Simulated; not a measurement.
# Mg2I4, r2SCAN: a self-consistent calculation at fixed positions

Program: an electronic-structure code (development build), plane waves with its own PAW datasets. The cell is a crystal's, with a point defect. It was generated, and needn't be a real material.

## Input

Lengths are in Å, energies in eV and positions fractional. Keys for the starting density, mixing and convergence are left out.

```yaml
crystal:
  lattice:
    - [6.376828, 3.691214, 0.003051]
    - [-2.11932, 3.68032, 0.005632]
    - [-0.002144, 0.009568, 7.045227]
  atoms:
    - { symbol: Mg, position: [0.994534, 0.995767, 0.000438] }
    - { symbol: I, position: [0.504047, 0.521656, 0.988534] }
    - { symbol: I, position: [0.171086, 0.496721, 0.253395] }
    - { symbol: I, position: [0.664191, 0.006612, 0.255039] }
    - { symbol: I, position: [0.322888, 0.987822, 0.74203] }
    - { symbol: Mg, position: [0.823809, 0.492695, 0.756812] }
kpoints:
  mp_grid: { grid: [3, 4, 3], shift: [0.5, 0.0, 0.5] }
magnetization:
  spin_polarized: false
scf:
  occupations: { method: fermi_dirac }
  lower_state_search: "off"
hamiltonian:
  pseudopotentials: { kind: paw }
  xc: r2scan
basis:
  ecutwfc: 500
```

## Result

- Free energy: -33964.4017 eV per cell, -5660.7336 eV per atom (its zero depends on the PAW datasets)
- Energy extrapolated to zero smearing: -33964.3230 eV per cell
- Valence electrons: 88
- k-points at the start of the run: 19
- Spin: not polarised

Electrons near each atom are the smooth valence density's integral over a sphere (radii in Å: Mg 1.40, I 1.40). The spheres may overlap, only waves up to 11 Å⁻¹ are summed, and the values aren't ionic charges.

| Atom | Electrons |
|---|---|
| Mg 1 | 8.70 |
| I 2 | 15.09 |
| I 3 | 15.11 |
| I 4 | 15.06 |
| I 5 | 15.06 |
| Mg 6 | 8.68 |

Long-wave Fourier components of the smooth valence density, as its integral over the cell times exp(-iG·r), in electrons:

| h k l | d, Å | Re | Im |
|---|---|---|---|
| 1 0 0 | 7.368 | -9.44 | -5.33 |
| 0 0 1 | 7.045 | 23.0 | -5.22 |
| 1 0 1 | 5.094 | -0.20 | -1.28 |
| 1 0 -1 | 5.090 | -9.34 | 4.45 |
| 0 1 0 | 4.247 | 0.18 | 1.73 |
| 2 0 0 | 3.684 | -4.43 | -4.93 |
| 1 1 0 | 3.683 | 0.28 | 1.40 |
| 1 -1 0 | 3.676 | -2.32 | 5.01 |
| 0 1 1 | 3.641 | -6.43 | 5.09 |
| 0 1 -1 | 3.633 | -3.66 | -1.63 |
| 0 0 2 | 3.523 | -23.1 | 2.64 |
| 1 1 1 | 3.268 | 53.8 | 2.75 |
| 2 0 1 | 3.266 | -14.7 | 1.19 |
| 2 0 -1 | 3.264 | 51.2 | -0.66 |

This state isn't known to be the ground state.
